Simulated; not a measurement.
# Si2Cu2Lu2, PBE: a self-consistent calculation at fixed positions

Program: an electronic-structure code (development build), plane waves with its own PAW datasets. The cell is strained, with displaced atoms. It was generated, and needn't be a real material.

## Input

Lengths are in Å, energies in eV and positions fractional. Keys for the starting density, mixing and convergence are left out.

```yaml
crystal:
  lattice:
    - [2.096261, 3.521485, -0.018006]
    - [-1.934755, 3.428239, 0.00309]
    - [-0.035961, -0.01468, 6.888419]
  atoms:
    - { symbol: Si, position: [0.376545, 0.282217, 0.746759] }
    - { symbol: Si, position: [0.779317, 0.613296, 0.246309] }
    - { symbol: Cu, position: [0.3873, 0.348016, 0.245353] }
    - { symbol: Cu, position: [0.653898, 0.659517, 0.715178] }
    - { symbol: Lu, position: [0.005751, 0.040451, 0.003898] }
    - { symbol: Lu, position: [0.964892, 0.019106, 0.529457] }
kpoints:
  mp_grid: { grid: [5, 5, 3], shift: [0.5, 0.5, 0.5] }
magnetization:
  spin_polarized: false
scf:
  occupations: { method: fermi_dirac }
  lower_state_search: "off"
hamiltonian:
  pseudopotentials: { kind: paw }
  xc: pbe
basis:
  ecutwfc: 420
```

## Result

- Free energy: -43988.8804 eV per cell, -7331.4801 eV per atom (its zero depends on the PAW datasets)
- Energy extrapolated to zero smearing: -43988.8500 eV per cell
- Valence electrons: 96
- k-points at the start of the run: 38
- Spin: not polarised

Electrons near each atom are the smooth valence density's integral over a sphere (radii in Å: Si 1.40, Cu 1.40, Lu 1.40). The spheres may overlap, only waves up to 11 Å⁻¹ are summed, and the values aren't ionic charges.

| Atom | Electrons |
|---|---|
| Si 1 | 3.89 |
| Si 2 | 3.79 |
| Cu 3 | 18.96 |
| Cu 4 | 19.15 |
| Lu 5 | 23.03 |
| Lu 6 | 23.19 |

Long-wave Fourier components of the smooth valence density, as the integral over the cell of the density times exp(-iG·r), in electrons:

| h k l | d, Å | Re | Im |
|---|---|---|---|
| 0 0 1 | 6.888 | -2.99 | 3.23 |
| 1 0 0 | 3.556 | 15.6 | 6.67 |
| 1 1 0 | 3.472 | 26.8 | -1.94 |
| 0 0 2 | 3.444 | 3.31 | -15.3 |
| 0 1 0 | 3.416 | 17.5 | -7.03 |
| 1 0 -1 | 3.174 | 22.5 | -12.0 |
| 1 0 1 | 3.146 | -17.9 | -2.76 |
| 1 1 -1 | 3.105 | -25.0 | -2.27 |
| 1 1 1 | 3.096 | 26.6 | -4.55 |
| 0 1 1 | 3.069 | -20.6 | -1.07 |
| 0 1 -1 | 3.052 | 23.1 | -9.57 |
| 1 0 -2 | 2.488 | 40.7 | 3.43 |
| 1 0 2 | 2.460 | 50.9 | -1.19 |
| 1 1 -2 | 2.450 | 38.6 | -1.19 |

This state isn't known to be the ground state.
